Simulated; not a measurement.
# PdBi2, r2SCAN: a self-consistent calculation at fixed positions

Program: an electronic-structure code (development build), plane waves with its own PAW datasets. The cell is a known structure type with other elements put in, at an estimated volume. It was generated, and needn't be a real material.

## Input

Lengths are in Å, energies in eV and positions fractional. Keys for the starting density, mixing and convergence are left out.

```yaml
crystal:
  lattice:
    - [0.0, 3.343283, 3.343283]
    - [3.343283, 0.0, 3.343283]
    - [3.343283, 3.343283, 0.0]
  atoms:
    - { symbol: Pd, position: [0.0, 0.0, 0.0] }
    - { symbol: Bi, position: [0.25, 0.25, 0.25] }
    - { symbol: Bi, position: [0.75, 0.75, 0.75] }
kpoints:
  mp_grid: { grid: [5, 5, 5], shift: [0.0, 0.0, 0.0] }
magnetization:
  spin_polarized: false
scf:
  occupations: { method: fermi_dirac, width: 0.026 }
  lower_state_search: "off"
hamiltonian:
  pseudopotentials: { kind: paw }
  xc: r2scan
basis:
  ecutwfc: 500
```

## Result

- Free energy: -31808.4619 eV per cell, -10602.8206 eV per atom (its zero depends on the PAW datasets)
- Energy extrapolated to zero smearing: -31808.4580 eV per cell
- Valence electrons: 48
- k-points at the start of the run: 10
- Spin: not polarised

Electrons near each atom are the smooth valence density's integral over a sphere (radii in Å: Pd 1.40, Bi 1.40). The spheres may overlap, only waves up to 11 Å⁻¹ are summed, and the values aren't ionic charges.

| Atom | Electrons |
|---|---|
| Pd 1 | 17.38 |
| Bi 2 | 12.86 |
| Bi 3 | 12.86 |

Long-wave Fourier components of the smooth valence density, as its integral over the cell times exp(-iG·r), in electrons:

| h k l | d, Å | Re | Im |
|---|---|---|---|
| 0 0 1 | 3.861 | 13.8 | 0.00 |
| 0 1 0 | 3.861 | 13.8 | 0.00 |
| 1 0 0 | 3.861 | 13.8 | 0.00 |
| 1 1 1 | 3.861 | 13.8 | 0.00 |
| 0 1 1 | 3.343 | -4.93 | 0.00 |
| 1 0 1 | 3.343 | -4.93 | 0.00 |
| 1 1 0 | 3.343 | -4.93 | 0.00 |
| 0 1 -1 | 2.364 | 20.8 | 0.00 |
| 1 0 -1 | 2.364 | 20.8 | 0.00 |
| 1 1 2 | 2.364 | 20.8 | 0.00 |
| 1 -1 0 | 2.364 | 20.8 | 0.00 |
| 1 2 1 | 2.364 | 20.8 | 0.00 |
| 2 1 1 | 2.364 | 20.8 | 0.00 |
| 0 1 2 | 2.016 | 7.43 | 0.00 |

This state isn't known to be the ground state.
